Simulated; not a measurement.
# Ho2Si4Co2, PBE: a self-consistent calculation at fixed positions

Program: an electronic-structure code (development build), plane waves with its own PAW datasets. The cell matches entry 1541019 of the Crystallography Open Database, at 1.016 times its volume per atom.

## Input

Lengths are in Å, energies in eV and positions fractional. Keys for the starting density, mixing and convergence are left out.

```yaml
crystal:
  lattice:
    - [1.97617347, 8.06753217, 0.0]
    - [1.97617347, -8.06753217, 0.0]
    - [0.0, 0.0, -3.91415029]
  atoms:
    - { symbol: Ho, position: [0.108, 0.892, 0.75], spin: 4.0 }
    - { symbol: Ho, position: [0.892, 0.108, 0.25], spin: -4.0 }
    - { symbol: Si, position: [0.2534, 0.7466, 0.25], spin: 0.0 }
    - { symbol: Si, position: [0.7466, 0.2534, 0.75], spin: 0.0 }
    - { symbol: Si, position: [0.4581, 0.5419, 0.75], spin: 0.0 }
    - { symbol: Si, position: [0.5419, 0.4581, 0.25], spin: 0.0 }
    - { symbol: Co, position: [0.6801, 0.3199, 0.25], spin: 3.0 }
    - { symbol: Co, position: [0.3199, 0.6801, 0.75], spin: -3.0 }
kpoints:
  mp_grid: { grid: [5, 5, 5], shift: [0.0, 0.0, 0.5] }
magnetization:
  spin_polarized: true
scf:
  occupations: { method: gaussian, width: 0.0624 }
hamiltonian:
  pseudopotentials: { kind: paw }
  xc: pbe
basis:
  ecutwfc: 420
```

## Result

- Free energy: -35439.7313 eV per cell, -4429.9664 eV per atom (its zero depends on the PAW datasets)
- Energy extrapolated to zero smearing: -35439.7255 eV per cell
- Valence electrons: 92
- k-points at the start of the run: 63 (the crystal's symmetry wasn't imposed)
- Spin: collinear
- Total spin moment of the cell: about 0.0 μB

Electrons near each atom are the smooth valence density's integral over a sphere (radii in Å: Ho 1.40, Si 1.40, Co 1.39). The spheres may overlap, only waves up to 11 Å⁻¹ are summed, and the values aren't ionic charges. The spin moments are the program's own, from other spheres that don't overlap.

| Atom | Electrons | Spin moment, μB |
|---|---|---|
| Ho 1 | 18.96 | 3.70 |
| Ho 2 | 18.96 | -3.70 |
| Si 3 | 3.92 | 0.00 |
| Si 4 | 3.92 | 0.00 |
| Si 5 | 3.66 | 0.00 |
| Si 6 | 3.66 | 0.00 |
| Co 7 | 17.44 | 0.03 |
| Co 8 | 17.44 | -0.03 |

Long-wave Fourier components of the smooth valence density, as its integral over the cell times exp(-iG·r), in electrons:

| h k l | d, Å | Re | Im |
|---|---|---|---|
| 1 -1 0 | 8.068 | -13.4 | 0.00 |
| 2 -2 0 | 4.034 | -28.6 | 0.00 |
| 0 1 0 | 3.839 | 8.66 | 0.00 |
| 1 0 0 | 3.839 | 8.66 | 0.00 |
| 1 -1 1 | 3.522 | 6.62 | 0.00 |
| 1 -1 -1 | 3.522 | -6.62 | 0.00 |
| 1 -2 0 | 3.185 | 11.1 | 0.00 |
| 2 -1 0 | 3.185 | 11.1 | 0.00 |
| 2 -2 1 | 2.809 | 32.9 | 0.00 |
| 2 -2 -1 | 2.809 | -32.9 | 0.00 |
| 0 1 1 | 2.741 | -36.4 | 0.00 |
| 0 1 -1 | 2.741 | 36.4 | 0.00 |
| 1 0 1 | 2.741 | 36.4 | 0.00 |
| 1 0 -1 | 2.741 | -36.4 | 0.00 |

This state isn't known to be the ground state. An open f shell has many self-consistent states, and a run often ends in a higher one.
